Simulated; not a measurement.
# Na2O10Ge2Ta2, r2SCAN: a self-consistent calculation at fixed positions

Program: an electronic-structure code (development build), plane waves with its own PAW datasets. The cell is a slab in vacuum. It was generated, and needn't be a real material.

## Input

Lengths are in Å, energies in eV and positions fractional. Keys for the starting density, mixing and convergence are left out.

```yaml
crystal:
  lattice:
    - [10.567624, 0.0, 0.0]
    - [0.461803, -5.457119, 0.0]
    - [0.0, 0.0, 14.775277]
  atoms:
    - { symbol: Na, position: [0.374551, 0.584619, 0.079641] }
    - { symbol: Na, position: [0.82146, 0.284439, 0.035645] }
    - { symbol: O, position: [0.284495, 0.911331, 0.016314] }
    - { symbol: O, position: [0.912954, 0.941073, 0.111091] }
    - { symbol: Ge, position: [0.073694, 0.414371, 0.1797] }
    - { symbol: Ge, position: [0.498416, 0.103704, 0.157111] }
    - { symbol: O, position: [0.708653, 0.660352, 0.085088] }
    - { symbol: O, position: [0.137275, 0.184765, 0.131225] }
    - { symbol: O, position: [0.477617, 0.167636, 0.043619] }
    - { symbol: O, position: [0.439304, 0.343701, 0.224551] }
    - { symbol: Ta, position: [0.09553, 0.941299, 0.052941] }
    - { symbol: Ta, position: [0.806293, 0.787232, 0.180998] }
    - { symbol: O, position: [0.13209, 0.700205, 0.148122] }
    - { symbol: O, position: [0.88608, 0.440156, 0.175677] }
    - { symbol: O, position: [0.43655, 0.847688, 0.195426] }
    - { symbol: O, position: [0.680859, 0.069579, 0.184328] }
kpoints:
  mp_grid: { grid: [2, 4, 1], shift: [0.5, 0.5, 0.0] }
magnetization:
  spin_polarized: false
scf:
  occupations: { method: fermi_dirac }
  lower_state_search: "off"
hamiltonian:
  pseudopotentials: { kind: paw }
  xc: r2scan
basis:
  ecutwfc: 500
```

## Result

- Free energy: -37149.4684 eV per cell, -2321.8418 eV per atom (its zero depends on the PAW datasets)
- Energy extrapolated to zero smearing: -37149.2992 eV per cell
- Valence electrons: 132
- k-points at the start of the run: 4
- Spin: not polarised

Electrons near each atom are the smooth valence density's integral over a sphere (radii in Å: Na 1.40, O 0.95, Ge 1.40, Ta 1.40). The spheres may overlap, only waves up to 11 Å⁻¹ are summed, and the values aren't ionic charges.

| Atom | Electrons |
|---|---|
| Na 1 | 8.34 |
| Na 2 | 8.24 |
| O 3 | 5.49 |
| O 4 | 5.86 |
| Ge 5 | 14.60 |
| Ge 6 | 14.95 |
| O 7 | 5.58 |
| O 8 | 6.04 |
| O 9 | 5.59 |
| O 10 | 5.55 |
| Ta 11 | 11.52 |
| Ta 12 | 11.91 |
| O 13 | 5.75 |
| O 14 | 5.67 |
| O 15 | 5.60 |
| O 16 | 5.70 |

Long-wave Fourier components of the smooth valence density, as its integral over the cell times exp(-iG·r), in electrons:

| h k l | d, Å | Re | Im |
|---|---|---|---|
| 0 0 1 | 14.775 | 83.6 | -85.9 |
| 1 0 0 | 10.530 | 4.78 | -2.14 |
| 1 0 1 | 8.575 | 7.83 | -6.17 |
| 1 0 -1 | 8.575 | 3.04 | -2.00 |
| 0 0 2 | 7.388 | -4.73 | -88.5 |
| 1 0 2 | 6.048 | 3.89 | -13.8 |
| 1 0 -2 | 6.048 | 2.30 | -0.67 |
| 0 1 0 | 5.457 | 12.7 | -3.35 |
| 2 0 0 | 5.265 | 11.8 | 6.27 |
| 0 1 1 | 5.119 | 9.67 | -3.72 |
| 0 1 -1 | 5.119 | 15.2 | 2.61 |
| 1 1 0 | 5.021 | -10.1 | 6.19 |
| 2 0 1 | 4.960 | 4.71 | -9.54 |
| 2 0 -1 | 4.960 | 0.43 | 17.8 |

This state isn't known to be the ground state.
